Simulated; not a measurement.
# Os3S4Rb2, a composed functional: a self-consistent calculation at fixed positions

Program: an electronic-structure code (development build), plane waves with its own PAW datasets. The cell is a known structure type with other elements put in, then strained and with its atoms displaced. It was generated, and needn't be a real material.

## Input

Lengths are in Å, energies in eV and positions fractional. Keys for the starting density, mixing and convergence are left out.

```yaml
crystal:
  lattice:
    - [-5.204118, -0.036699, 2.975886]
    - [5.340451, 0.089662, 3.207587]
    - [0.147287, 6.386888, 3.148099]
  atoms:
    - { symbol: Os, position: [0.009447, 0.00257, 0.013783] }
    - { symbol: S, position: [0.720819, 0.997963, 0.236654] }
    - { symbol: S, position: [0.259691, 0.95804, 0.757245] }
    - { symbol: S, position: [0.963612, 0.238087, 0.800655] }
    - { symbol: S, position: [0.054427, 0.7349, 0.210442] }
    - { symbol: Os, position: [0.999946, 0.501051, 0.000583] }
    - { symbol: Os, position: [0.495261, 0.0036, 0.006736] }
    - { symbol: Rb, position: [0.648004, 0.634564, 0.697264] }
    - { symbol: Rb, position: [0.310427, 0.320814, 0.305172] }
kpoints:
  mp_grid: { grid: [4, 4, 3], shift: [0.0, 0.0, 0.5] }
magnetization:
  spin_polarized: false
scf:
  occupations: { method: fermi_dirac }
  lower_state_search: "off"
hamiltonian:
  pseudopotentials: { kind: paw }
  xc: { exchange: r2scan, correlation: pbe }
basis:
  ecutwfc: 500
```

## Result

- Free energy: -44365.3619 eV per cell, -4929.4847 eV per atom (its zero depends on the PAW datasets)
- Energy extrapolated to zero smearing: -44365.3157 eV per cell
- Valence electrons: 90
- k-points at the start of the run: 26
- Spin: not polarised

Electrons near each atom are the smooth valence density's integral over a sphere (radii in Å: Os 1.40, S 1.32, Rb 1.40). The spheres may overlap, only waves up to 11 Å⁻¹ are summed, and the values aren't ionic charges.

| Atom | Electrons |
|---|---|
| Os 1 | 16.05 |
| S 2 | 5.89 |
| S 3 | 5.63 |
| S 4 | 6.16 |
| S 5 | 6.20 |
| Os 6 | 14.85 |
| Os 7 | 15.08 |
| Rb 8 | 7.50 |
| Rb 9 | 7.50 |

Long-wave Fourier components of the smooth valence density, as its integral over the cell times exp(-iG·r), in electrons:

| h k l | d, Å | Re | Im |
|---|---|---|---|
| 0 0 1 | 6.358 | 40.4 | -1.91 |
| 1 -1 0 | 5.267 | -4.81 | -0.94 |
| 0 1 1 | 5.046 | 13.0 | -2.79 |
| 0 1 0 | 4.949 | 14.3 | -0.25 |
| 1 0 1 | 4.841 | 12.6 | -2.09 |
| 1 0 0 | 4.834 | 13.7 | -2.52 |
| 1 -1 -1 | 4.105 | -17.1 | -0.71 |
| 1 -1 1 | 4.010 | -14.5 | -0.73 |
| 0 1 2 | 3.387 | 16.1 | -2.82 |
| 0 1 -1 | 3.299 | 14.1 | 1.71 |
| 1 0 2 | 3.297 | 13.8 | 0.04 |
| 1 0 -1 | 3.290 | 16.1 | 0.51 |
| 0 0 2 | 3.179 | 11.1 | -2.34 |
| 1 1 1 | 3.089 | 9.63 | 2.30 |

This state isn't known to be the ground state.
